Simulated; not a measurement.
# Br6Ir2, PBE: a self-consistent calculation at fixed positions

Program: an electronic-structure code (development build), plane waves with its own PAW datasets. The cell matches entry 1527188 of the Crystallography Open Database, at 1.040 times its volume per atom.

## Input

Lengths are in Å, energies in eV and positions fractional. Keys for the starting density, mixing and convergence are left out.

```yaml
crystal:
  lattice:
    - [6.383253, 0.0, 0.0]
    - [3.191626, -5.562549, 0.0]
    - [2.059551, 0.0, -6.084668]
  atoms:
    - { symbol: Br, position: [0.419, 0.656, 0.228] }
    - { symbol: Br, position: [0.925, 0.656, 0.772] }
    - { symbol: Br, position: [0.581, 0.344, 0.772] }
    - { symbol: Br, position: [0.075, 0.344, 0.228] }
    - { symbol: Ir, position: [0.167, 0.666, 0.0] }
    - { symbol: Ir, position: [0.833, 0.334, 0.0] }
    - { symbol: Br, position: [0.233, 0.0, 0.774] }
    - { symbol: Br, position: [0.767, 0.0, 0.226] }
kpoints:
  mp_grid: { grid: [4, 3, 3], shift: [0.0, 0.5, 0.0] }
magnetization:
  spin_polarized: false
scf:
  occupations: { method: gaussian, width: 0.0396 }
  lower_state_search: "off"
hamiltonian:
  pseudopotentials: { kind: paw }
  xc: pbe
basis:
  ecutwfc: 420
```

## Result

- Free energy: -40571.9092 eV per cell, -5071.4887 eV per atom (its zero depends on the PAW datasets)
- Energy extrapolated to zero smearing: -40571.9092 eV per cell
- Valence electrons: 76
- k-points at the start of the run: 19
- Spin: not polarised

Electrons near each atom are the smooth valence density's integral over a sphere (radii in Å: Br 1.40, Ir 1.40). The spheres may overlap, only waves up to 11 Å⁻¹ are summed, and the values aren't ionic charges.

| Atom | Electrons |
|---|---|
| Br 1 | 6.14 |
| Br 2 | 6.14 |
| Br 3 | 6.14 |
| Br 4 | 6.14 |
| Ir 5 | 15.96 |
| Ir 6 | 15.96 |
| Br 7 | 6.11 |
| Br 8 | 6.11 |

Long-wave Fourier components of the smooth valence density, as its integral over the cell times exp(-iG·r), in electrons:

| h k l | d, Å | Re | Im |
|---|---|---|---|
| 0 0 1 | 6.085 | 34.2 | 0.00 |
| 0 1 0 | 5.562 | -15.6 | 0.00 |
| 1 1 0 | 5.312 | 15.3 | 0.00 |
| 1 0 0 | 5.312 | 15.3 | 0.00 |
| 1 1 1 | 4.713 | 13.9 | 0.00 |
| 1 0 1 | 4.713 | 13.9 | 0.00 |
| 0 1 1 | 4.106 | -12.5 | 0.00 |
| 0 1 -1 | 4.106 | -12.5 | 0.00 |
| 1 0 -1 | 3.538 | 11.0 | 0.00 |
| 1 1 -1 | 3.538 | 11.0 | 0.00 |
| 1 2 0 | 3.161 | -20.4 | 0.00 |
| 1 -1 0 | 3.161 | -20.4 | 0.00 |
| 2 1 1 | 3.138 | 19.0 | 0.00 |
| 0 0 2 | 3.042 | 3.60 | 0.00 |

This state isn't known to be the ground state.
